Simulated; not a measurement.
# Sn4Sb2, a composed functional: a self-consistent calculation at fixed positions

Program: an electronic-structure code (development build), plane waves with its own PAW datasets. The cell is a crystal's, with a point defect. It was generated, and needn't be a real material.

## Input

Lengths are in Å, energies in eV and positions fractional. Keys for the starting density, mixing and convergence are left out.

```yaml
crystal:
  lattice:
    - [-0.030012, 4.927349, 0.018004]
    - [4.927352, -0.030012, -0.00193]
    - [2.452028, 2.417345, -8.540941]
  atoms:
    - { symbol: Sn, position: [0.487452, 0.98507, 0.013569] }
    - { symbol: Sb, position: [0.918001, 0.474128, 0.015102] }
    - { symbol: Sn, position: [0.310564, 0.355549, 0.322496] }
    - { symbol: Sn, position: [0.639688, 0.617822, 0.686173] }
    - { symbol: Sn, position: [0.126141, 0.060452, 0.706661] }
    - { symbol: Sb, position: [0.833991, 0.853195, 0.300798] }
kpoints:
  mp_grid: { grid: [4, 4, 2], shift: [0.5, 0.5, 0.0] }
magnetization:
  spin_polarized: false
scf:
  occupations: { method: fermi_dirac }
  lower_state_search: "off"
hamiltonian:
  pseudopotentials: { kind: paw }
  xc: { exchange: r2scan, correlation: pbesol }
basis:
  ecutwfc: 500
```

## Result

- Free energy: -37204.7786 eV per cell, -6200.7964 eV per atom (its zero depends on the PAW datasets)
- Energy extrapolated to zero smearing: -37204.7213 eV per cell
- Valence electrons: 86
- k-points at the start of the run: 16
- Spin: not polarised

Electrons near each atom are the smooth valence density's integral over a sphere (radii in Å: Sn 1.40, Sb 1.40). The spheres may overlap, only waves up to 11 Å⁻¹ are summed, and the values aren't ionic charges.

| Atom | Electrons |
|---|---|
| Sn 1 | 11.98 |
| Sb 2 | 12.90 |
| Sn 3 | 11.95 |
| Sn 4 | 11.98 |
| Sn 5 | 12.01 |
| Sb 6 | 12.92 |

Long-wave Fourier components of the smooth valence density, as its integral over the cell times exp(-iG·r), in electrons:

| h k l | d, Å | Re | Im |
|---|---|---|---|
| 0 0 1 | 8.549 | 8.08 | -2.85 |
| 1 0 0 | 4.744 | 2.04 | 5.68 |
| 0 1 1 | 4.735 | -1.37 | -0.09 |
| 0 1 0 | 4.734 | 1.74 | 3.27 |
| 1 0 1 | 4.725 | 0.88 | 3.84 |
| 0 0 2 | 4.274 | -10.2 | -1.82 |
| 1 0 -1 | 3.741 | -0.81 | 5.38 |
| 0 1 2 | 3.729 | -1.23 | -4.36 |
| 0 1 -1 | 3.726 | 1.63 | -3.18 |
| 1 0 2 | 3.714 | 0.20 | 4.36 |
| 1 -1 0 | 3.505 | 17.6 | -4.49 |
| 1 1 1 | 3.463 | 17.2 | 3.92 |
| 1 -1 -1 | 3.250 | -36.7 | -3.88 |
| 1 -1 1 | 3.237 | -22.0 | -2.38 |

This state isn't known to be the ground state.
